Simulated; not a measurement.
# O6Ba2Mn2, r2SCAN: a self-consistent calculation at fixed positions

Program: an electronic-structure code (development build), plane waves with its own PAW datasets. The cell matches entry 4002228 of the Crystallography Open Database, at 1.000 times its volume per atom.

## Input

Lengths are in Å, energies in eV and positions fractional. Keys for the starting density, mixing and convergence are left out.

```yaml
crystal:
  lattice:
    - [5.69807797, 0.0, 0.0]
    - [-2.84903899, 4.9346849, 0.0]
    - [0.0, 0.0, 4.81393655]
  atoms:
    - { symbol: O, position: [0.1495, 0.299, 0.25] }
    - { symbol: O, position: [0.8505, 0.1495, 0.75] }
    - { symbol: O, position: [0.701, 0.8505, 0.25] }
    - { symbol: O, position: [0.8505, 0.701, 0.75] }
    - { symbol: O, position: [0.1495, 0.8505, 0.25] }
    - { symbol: O, position: [0.299, 0.1495, 0.75] }
    - { symbol: Ba, position: [0.3333, 0.6667, 0.75] }
    - { symbol: Ba, position: [0.6666, 0.3333, 0.25] }
    - { symbol: Mn, position: [0.0, 0.0, 0.0] }
    - { symbol: Mn, position: [0.0, 0.0, 0.5] }
kpoints:
  mp_grid: { grid: [4, 4, 4], shift: [0.0, 0.0, 0.5] }
magnetization:
  spin_polarized: false
scf:
  occupations: { method: gaussian, width: 0.0183 }
  lower_state_search: "off"
hamiltonian:
  pseudopotentials: { kind: paw }
  xc: r2scan
basis:
  ecutwfc: 500
```

## Result

- Free energy: -23155.5659 eV per cell, -2315.5566 eV per atom (its zero depends on the PAW datasets)
- Energy extrapolated to zero smearing: -23155.5659 eV per cell
- Valence electrons: 86
- k-points at the start of the run: 14
- Spin: not polarised

Electrons near each atom are the smooth valence density's integral over a sphere (radii in Å: O 0.95, Ba 1.40, Mn 1.40). The spheres may overlap, only waves up to 11 Å⁻¹ are summed, and the values aren't ionic charges.

| Atom | Electrons |
|---|---|
| O 1 | 5.70 |
| O 2 | 5.70 |
| O 3 | 5.70 |
| O 4 | 5.70 |
| O 5 | 5.70 |
| O 6 | 5.70 |
| Ba 7 | 7.33 |
| Ba 8 | 7.33 |
| Mn 9 | 16.18 |
| Mn 10 | 16.18 |

Long-wave Fourier components of the smooth valence density, as its integral over the cell times exp(-iG·r), in electrons:

| h k l | d, Å | Re | Im |
|---|---|---|---|
| 0 1 0 | 4.935 | 28.6 | 0.00 |
| 1 0 0 | 4.935 | 28.6 | 0.00 |
| 1 -1 0 | 4.935 | 28.6 | 0.00 |
| 0 1 1 | 3.446 | -0.95 | 0.00 |
| 0 1 -1 | 3.446 | 0.95 | 0.00 |
| 1 0 1 | 3.446 | 0.95 | 0.00 |
| 1 0 -1 | 3.446 | -0.95 | 0.00 |
| 1 -1 1 | 3.446 | -0.95 | 0.00 |
| 1 -1 -1 | 3.446 | 0.95 | 0.00 |
| 1 1 0 | 2.849 | 18.2 | 0.00 |
| 1 -2 0 | 2.849 | 18.2 | 0.00 |
| 2 -1 0 | 2.849 | 18.2 | 0.00 |
| 0 2 0 | 2.467 | 4.70 | 0.00 |
| 2 0 0 | 2.467 | 4.71 | 0.00 |

This state isn't known to be the ground state.
